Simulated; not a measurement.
# Zr5Ga5Ni10, PBE: a self-consistent calculation at fixed positions

Program: an electronic-structure code (development build), plane waves with its own PAW datasets. The cell is a slab in vacuum. It was generated, and needn't be a real material.

## Input

Lengths are in Å, energies in eV and positions fractional. Keys for the starting density, mixing and convergence are left out.

```yaml
crystal:
  lattice:
    - [4.365373, 0.0, 0.0]
    - [2.166874, 3.754511, 0.0]
    - [0.0, 0.0, 29.622671]
  atoms:
    - { symbol: Zr, position: [0.373592, 0.393595, 0.053017] }
    - { symbol: Zr, position: [0.093556, 0.040178, 0.167208] }
    - { symbol: Zr, position: [0.799819, 0.658595, 0.291447] }
    - { symbol: Zr, position: [0.488929, 0.320502, 0.413359] }
    - { symbol: Zr, position: [0.120531, 0.034244, 0.53134] }
    - { symbol: Ga, position: [0.734568, 0.680912, 0.105223] }
    - { symbol: Ga, position: [0.421293, 0.37607, 0.227006] }
    - { symbol: Ga, position: [0.121645, 0.0168, 0.353035] }
    - { symbol: Ga, position: [0.80151, 0.681362, 0.47648] }
    - { symbol: Ga, position: [0.502038, 0.365268, 0.594884] }
    - { symbol: Ni, position: [0.040906, 0.027309, 0.076669] }
    - { symbol: Ni, position: [0.743907, 0.706544, 0.195269] }
    - { symbol: Ni, position: [0.430987, 0.33374, 0.320203] }
    - { symbol: Ni, position: [0.104517, 0.010991, 0.44217] }
    - { symbol: Ni, position: [0.799724, 0.712139, 0.562942] }
    - { symbol: Ni, position: [0.7008, 0.711701, 0.015583] }
    - { symbol: Ni, position: [0.419517, 0.359584, 0.136916] }
    - { symbol: Ni, position: [0.083757, 0.006652, 0.259621] }
    - { symbol: Ni, position: [0.803582, 0.689054, 0.381303] }
    - { symbol: Ni, position: [0.463368, 0.360892, 0.505584] }
kpoints:
  mp_grid: { grid: [5, 5, 1], shift: [0.0, 0.0, 0.0] }
magnetization:
  spin_polarized: false
scf:
  occupations: { method: fermi_dirac }
  lower_state_search: "off"
hamiltonian:
  pseudopotentials: { kind: paw }
  xc: pbe
basis:
  ecutwfc: 420
```

## Result

- Free energy: -98237.3836 eV per cell, -4911.8692 eV per atom (its zero depends on the PAW datasets)
- Energy extrapolated to zero smearing: -98237.1135 eV per cell
- Valence electrons: 305
- k-points at the start of the run: 13
- Spin: not polarised

Electrons near each atom are the smooth valence density's integral over a sphere (radii in Å: Zr 1.40, Ga 1.40, Ni 1.38). The spheres may overlap, only waves up to 11 Å⁻¹ are summed, and the values aren't ionic charges.

| Atom | Electrons |
|---|---|
| Zr 1 | 10.14 |
| Zr 2 | 10.17 |
| Zr 3 | 10.14 |
| Zr 4 | 10.16 |
| Zr 5 | 10.15 |
| Ga 6 | 12.25 |
| Ga 7 | 12.12 |
| Ga 8 | 12.17 |
| Ga 9 | 12.21 |
| Ga 10 | 11.83 |
| Ni 11 | 17.79 |
| Ni 12 | 17.73 |
| Ni 13 | 17.71 |
| Ni 14 | 17.78 |
| Ni 15 | 17.63 |
| Ni 16 | 17.31 |
| Ni 17 | 17.82 |
| Ni 18 | 17.70 |
| Ni 19 | 17.73 |
| Ni 20 | 17.80 |

Long-wave Fourier components of the smooth valence density, as the integral over the cell of the density times exp(-iG·r), in electrons:

| h k l | d, Å | Re | Im |
|---|---|---|---|
| 0 0 1 | 29.623 | -48.7 | -141 |
| 0 0 2 | 14.811 | 40.7 | -32.8 |
| 0 0 3 | 9.874 | -25.0 | -16.5 |
| 0 0 4 | 7.406 | 6.49 | -37.4 |
| 0 0 5 | 5.925 | 0.17 | 2.96 |
| 0 0 6 | 4.937 | -7.27 | -19.6 |
| 0 0 7 | 4.232 | 3.86 | -6.85 |
| 1 0 0 | 3.781 | -5.58 | 20.2 |
| 1 1 0 | 3.767 | -5.61 | 10.6 |
| 0 1 0 | 3.755 | -9.50 | 11.3 |
| 1 0 1 | 3.750 | -7.04 | -5.15 |
| 1 0 -1 | 3.750 | 2.13 | 7.31 |
| 1 1 1 | 3.737 | -4.51 | -16.7 |
| 1 1 -1 | 3.737 | -4.92 | -11.4 |

This state isn't known to be the ground state. Spin polarisation was switched off, and a magnetic state may lie much lower.
